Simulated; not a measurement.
# SiTe2, PBE: a self-consistent calculation at fixed positions

Program: an electronic-structure code (development build), plane waves with its own PAW datasets. The cell matches entry 9009119 of the Crystallography Open Database, at 0.983 times its volume per atom.

## Input

Lengths are in Å, energies in eV and positions fractional. Keys for the starting density, mixing and convergence are left out.

```yaml
crystal:
  lattice:
    - [4.255131, 0.0, 0.0]
    - [-2.127566, 3.685053, 0.0]
    - [0.0, 0.0, 6.671012]
  atoms:
    - { symbol: Si, position: [0.0, 0.0, 0.0] }
    - { symbol: Te, position: [0.33333, 0.66667, 0.265] }
    - { symbol: Te, position: [0.66667, 0.33333, 0.735] }
kpoints:
  mp_grid: { grid: [5, 5, 3], shift: [0.0, 0.0, 0.5] }
magnetization:
  spin_polarized: false
scf:
  occupations: { method: fermi_dirac }
  lower_state_search: "off"
hamiltonian:
  pseudopotentials: { kind: paw }
  xc: pbe
basis:
  ecutwfc: 420
```

## Result

- Free energy: -14594.6582 eV per cell, -4864.8861 eV per atom (its zero depends on the PAW datasets)
- Energy extrapolated to zero smearing: -14594.6097 eV per cell
- Valence electrons: 36
- k-points at the start of the run: 12
- Spin: not polarised

Electrons near each atom are the smooth valence density's integral over a sphere (radii in Å: Si 1.40, Te 1.40). The spheres may overlap, only waves up to 11 Å⁻¹ are summed, and the values aren't ionic charges.

| Atom | Electrons |
|---|---|
| Si 1 | 2.72 |
| Te 2 | 13.91 |
| Te 3 | 13.91 |

Long-wave Fourier components of the smooth valence density, as its integral over the cell times exp(-iG·r), in electrons:

| h k l | d, Å | Re | Im |
|---|---|---|---|
| 0 0 1 | 6.671 | 0.37 | 0.00 |
| 0 1 0 | 3.685 | -9.36 | 0.00 |
| 1 -1 0 | 3.685 | -9.36 | 0.00 |
| 1 0 0 | 3.685 | -9.36 | 0.00 |
| 0 0 2 | 3.336 | -18.7 | 0.00 |
| 0 1 1 | 3.226 | 19.2 | 0.00 |
| 0 1 -1 | 3.226 | -15.0 | 0.00 |
| 1 -1 1 | 3.226 | 19.2 | 0.00 |
| 1 -1 -1 | 3.226 | -15.0 | 0.00 |
| 1 0 1 | 3.226 | -15.0 | 0.00 |
| 1 0 -1 | 3.226 | 19.2 | 0.00 |
| 0 1 2 | 2.473 | 5.49 | 0.00 |
| 0 1 -2 | 2.473 | 10.5 | 0.00 |
| 1 0 2 | 2.473 | 10.5 | 0.00 |

This state isn't known to be the ground state.
